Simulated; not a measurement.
# Cu5, BLYP +U with spin-orbit coupling: a self-consistent calculation at fixed positions

Program: an electronic-structure code (development build), plane waves with its own PAW datasets. The cell is a crystal's, with a point defect. It was generated, and needn't be a real material.

## Input

Lengths are in Å, energies in eV and positions fractional. Keys for the starting density, mixing and convergence are left out.

```yaml
crystal:
  lattice:
    - [4.837236, 0.035056, -0.068144]
    - [-2.388259, 4.375604, 0.146607]
    - [-0.055781, 0.10637, 4.089974]
  atoms:
    - { symbol: Cu, position: [0.492885, 0.998029, 0.491994], spin: 1, spin_axis: [-0.01363, 0.026, 0.99957] }
    - { symbol: Cu, position: [0.495954, 0.474374, 0.496823], spin: 1, spin_axis: [-0.01363, 0.026, 0.99957] }
    - { symbol: Cu, position: [0.01279, 0.486408, 0.519124], spin: 1, spin_axis: [-0.01363, 0.026, 0.99957] }
    - { symbol: Cu, position: [0.304381, 0.642661, 0.001537], spin: 1, spin_axis: [-0.01363, 0.026, 0.99957] }
    - { symbol: Cu, position: [0.668381, 0.351937, 0.96929], spin: 1, spin_axis: [-0.01363, 0.026, 0.99957] }
kpoints:
  mp_grid: { grid: [4, 4, 5], shift: [0.0, 0.0, 0.5] }
magnetization:
  noncollinear: true
  spin_orbit: true
scf:
  occupations: { method: fermi_dirac }
hamiltonian:
  pseudopotentials: { kind: paw_fr }
  xc: blyp
  hubbard:
    projectors: all-electron-ortho-atomic
    sites: [{ species: Cu, l: d, u_eff: 5.16 }]
basis:
  ecutwfc: 420
```

## Result

- Free energy: -33169.8766 eV per cell, -6633.9753 eV per atom (its zero depends on the PAW datasets)
- Energy extrapolated to zero smearing: -33169.8592 eV per cell
- Valence electrons: 95
- k-points at the start of the run: 80
- Spin: spinor wavefunctions, with every site's spin moment under 0.01 μB

Electrons near each atom are the smooth valence density's integral over a sphere (radii in Å: Cu 1.40). The spheres may overlap, only waves up to 11 Å⁻¹ are summed, and the values aren't ionic charges.

| Atom | Electrons |
|---|---|
| Cu 1 | 18.62 |
| Cu 2 | 18.78 |
| Cu 3 | 18.74 |
| Cu 4 | 18.56 |
| Cu 5 | 18.61 |

Eigenvalues of the Hubbard occupation matrices (spin and orbital together):

- Cu 1 3d: 0.98 0.98 0.99 0.99 0.99 0.99 1.00 1.00 1.00 1.00
- Cu 2 3d: 0.98 0.98 0.99 0.99 0.99 0.99 1.00 1.00 1.00 1.00
- Cu 3 3d: 0.98 0.98 0.99 0.99 0.99 0.99 1.00 1.00 1.00 1.00
- Cu 4 3d: 0.99 0.99 0.99 0.99 0.99 0.99 0.99 0.99 1.00 1.00
- Cu 5 3d: 0.99 0.99 0.99 0.99 0.99 0.99 0.99 0.99 0.99 0.99

Long-wave Fourier components of the smooth valence density, as its integral over the cell times exp(-iG·r), in electrons:

| h k l | d, Å | Re | Im |
|---|---|---|---|
| 0 1 0 | 4.388 | -36.6 | -4.22 |
| 1 0 0 | 4.263 | -30.1 | -3.65 |
| 1 -1 0 | 4.208 | -31.6 | -1.10 |
| 0 0 1 | 4.085 | -16.5 | 3.80 |
| 0 1 1 | 3.070 | -0.92 | -0.48 |
| 1 -1 -1 | 3.006 | -1.38 | 1.74 |
| 1 0 1 | 2.950 | 0.36 | 2.34 |
| 1 0 -1 | 2.949 | 5.29 | -0.51 |
| 0 1 -1 | 2.915 | -5.78 | 7.01 |
| 1 -1 1 | 2.861 | 3.24 | -2.90 |
| 1 1 0 | 2.520 | 12.4 | 4.35 |
| 1 -2 0 | 2.486 | 13.1 | 1.65 |
| 2 -1 0 | 2.418 | 13.2 | 9.62 |
| 0 2 0 | 2.194 | 29.7 | 6.04 |

This state isn't known to be the ground state.
